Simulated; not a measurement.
# Pd2Tl4, a composed functional: a self-consistent calculation at fixed positions

Program: an electronic-structure code (development build), plane waves with its own PAW datasets. The cell is a known structure type with other elements put in, then strained and with its atoms displaced. It was generated, and needn't be a real material.

## Input

Lengths are in Å, energies in eV and positions fractional. Keys for the starting density, mixing and convergence are left out.

```yaml
crystal:
  lattice:
    - [-0.130253, 0.016458, 5.453087]
    - [3.593168, -3.530739, 2.631443]
    - [3.722769, 3.530087, -2.800307]
  atoms:
    - { symbol: Pd, position: [0.253661, 0.970436, 0.014967] }
    - { symbol: Pd, position: [0.701636, 0.961541, 0.987769] }
    - { symbol: Tl, position: [0.621786, 0.464762, 0.840671] }
    - { symbol: Tl, position: [0.161122, 0.190934, 0.554651] }
    - { symbol: Tl, position: [0.337455, 0.4263, 0.164818] }
    - { symbol: Tl, position: [0.770458, 0.883789, 0.497909] }
kpoints:
  mp_grid: { grid: [4, 4, 4], shift: [0.5, 0.5, 0.5] }
magnetization:
  spin_polarized: false
scf:
  occupations: { method: fermi_dirac }
hamiltonian:
  pseudopotentials: { kind: paw }
  xc:
    exchange: { pbe: { weight: 1.0, kappa: 0.735, mu: 0.1594 } }
    correlation: { pbe: 1.0 }
basis:
  ecutwfc: 420
```

## Result

- Free energy: -59214.9694 eV per cell, -9869.1616 eV per atom (its zero depends on the PAW datasets)
- Energy extrapolated to zero smearing: -59214.9346 eV per cell
- Valence electrons: 88
- k-points at the start of the run: 32
- Spin: not polarised

Electrons near each atom are the smooth valence density's integral over a sphere (radii in Å: Pd 1.40, Tl 1.40). The spheres may overlap, only waves up to 11 Å⁻¹ are summed, and the values aren't ionic charges.

| Atom | Electrons |
|---|---|
| Pd 1 | 17.30 |
| Pd 2 | 17.31 |
| Tl 3 | 11.27 |
| Tl 4 | 11.30 |
| Tl 5 | 11.30 |
| Tl 6 | 11.30 |

Long-wave Fourier components of the smooth valence density, as its integral over the cell times exp(-iG·r), in electrons:

| h k l | d, Å | Re | Im |
|---|---|---|---|
| 0 0 1 | 5.085 | 21.5 | 2.82 |
| 0 1 0 | 5.085 | 22.2 | -2.92 |
| 1 0 -1 | 4.470 | -4.76 | -2.92 |
| 1 0 0 | 4.330 | -10.1 | -0.82 |
| 1 1 -1 | 4.305 | -2.29 | -3.79 |
| 1 1 0 | 4.274 | -7.19 | 2.72 |
| 0 1 1 | 3.655 | 9.82 | 4.78 |
| 0 1 -1 | 3.539 | 7.80 | 4.14 |
| 1 -1 -1 | 2.846 | -14.5 | -6.87 |
| 1 0 -2 | 2.839 | 19.7 | 6.37 |
| 1 -1 0 | 2.781 | 16.8 | 3.63 |
| 1 1 -2 | 2.768 | -14.5 | -7.22 |
| 1 1 1 | 2.743 | 14.3 | 1.81 |
| 1 2 0 | 2.736 | -19.6 | -3.19 |

This state isn't known to be the ground state.
